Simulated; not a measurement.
# O6B2Sc, PBE: a self-consistent calculation at fixed positions

Program: an electronic-structure code (development build), plane waves with its own PAW datasets. The cell is a crystal's, with a point defect. It was generated, and needn't be a real material.

## Input

Lengths are in Å, energies in eV and positions fractional. Keys for the starting density, mixing and convergence are left out.

```yaml
crystal:
  lattice:
    - [4.695186, 0.063906, -0.059829]
    - [-2.292248, 4.056063, -0.0296]
    - [-2.39325, 1.257085, 5.12687]
  atoms:
    - { symbol: O, position: [0.963886, 0.745509, 0.749189] }
    - { symbol: O, position: [0.248558, 0.46709, 0.737805] }
    - { symbol: O, position: [0.535931, 0.025125, 0.752152] }
    - { symbol: O, position: [0.030132, 0.248988, 0.248584] }
    - { symbol: O, position: [0.748603, 0.533292, 0.248551] }
    - { symbol: O, position: [0.468371, 0.976882, 0.252555] }
    - { symbol: B, position: [0.241933, 0.742993, 0.751451] }
    - { symbol: B, position: [0.750359, 0.250988, 0.244517] }
    - { symbol: Sc, position: [0.491233, 0.507981, 0.491747] }
kpoints:
  mp_grid: { grid: [5, 5, 4], shift: [0.5, 0.5, 0.0] }
magnetization:
  spin_polarized: false
scf:
  occupations: { method: fermi_dirac }
  lower_state_search: "off"
hamiltonian:
  pseudopotentials: { kind: paw }
  xc: pbe
total_charge: 1
basis:
  ecutwfc: 420
```

## Result

- Free energy: -5856.0784 eV per cell, -650.6754 eV per atom (its zero depends on the PAW datasets)
- Energy extrapolated to zero smearing: -5855.9228 eV per cell
- Valence electrons: 52
- k-points at the start of the run: 51
- Spin: not polarised

Electrons near each atom are the smooth valence density's integral over a sphere (radii in Å: O 0.95, B 1.15, Sc 1.40). The spheres may overlap, only waves up to 11 Å⁻¹ are summed, and the values aren't ionic charges.

| Atom | Electrons |
|---|---|
| O 1 | 5.71 |
| O 2 | 5.69 |
| O 3 | 5.59 |
| O 4 | 5.72 |
| O 5 | 5.67 |
| O 6 | 5.68 |
| B 7 | 5.78 |
| B 8 | 6.00 |
| Sc 9 | 9.74 |

Long-wave Fourier components of the smooth valence density, as its integral over the cell times exp(-iG·r), in electrons:

| h k l | d, Å | Re | Im |
|---|---|---|---|
| 0 0 1 | 5.114 | -8.70 | -0.46 |
| 0 1 0 | 3.976 | -7.56 | 0.32 |
| 1 0 0 | 3.941 | -7.25 | -0.10 |
| 1 -1 -1 | 3.899 | -6.94 | -0.69 |
| 1 0 -1 | 3.683 | -1.48 | 0.33 |
| 0 1 1 | 3.564 | -1.79 | -0.28 |
| 1 -1 0 | 3.553 | -1.62 | 0.83 |
| 0 1 -1 | 2.837 | 13.9 | -0.42 |
| 1 -1 -2 | 2.786 | 12.5 | 0.34 |
| 1 0 1 | 2.757 | 12.8 | 1.16 |
| 0 0 2 | 2.557 | -19.7 | -0.03 |
| 1 0 -2 | 2.504 | -4.82 | 0.30 |
| 1 -1 1 | 2.432 | -5.44 | -1.09 |
| 0 1 2 | 2.421 | -5.17 | 0.61 |

This state isn't known to be the ground state.
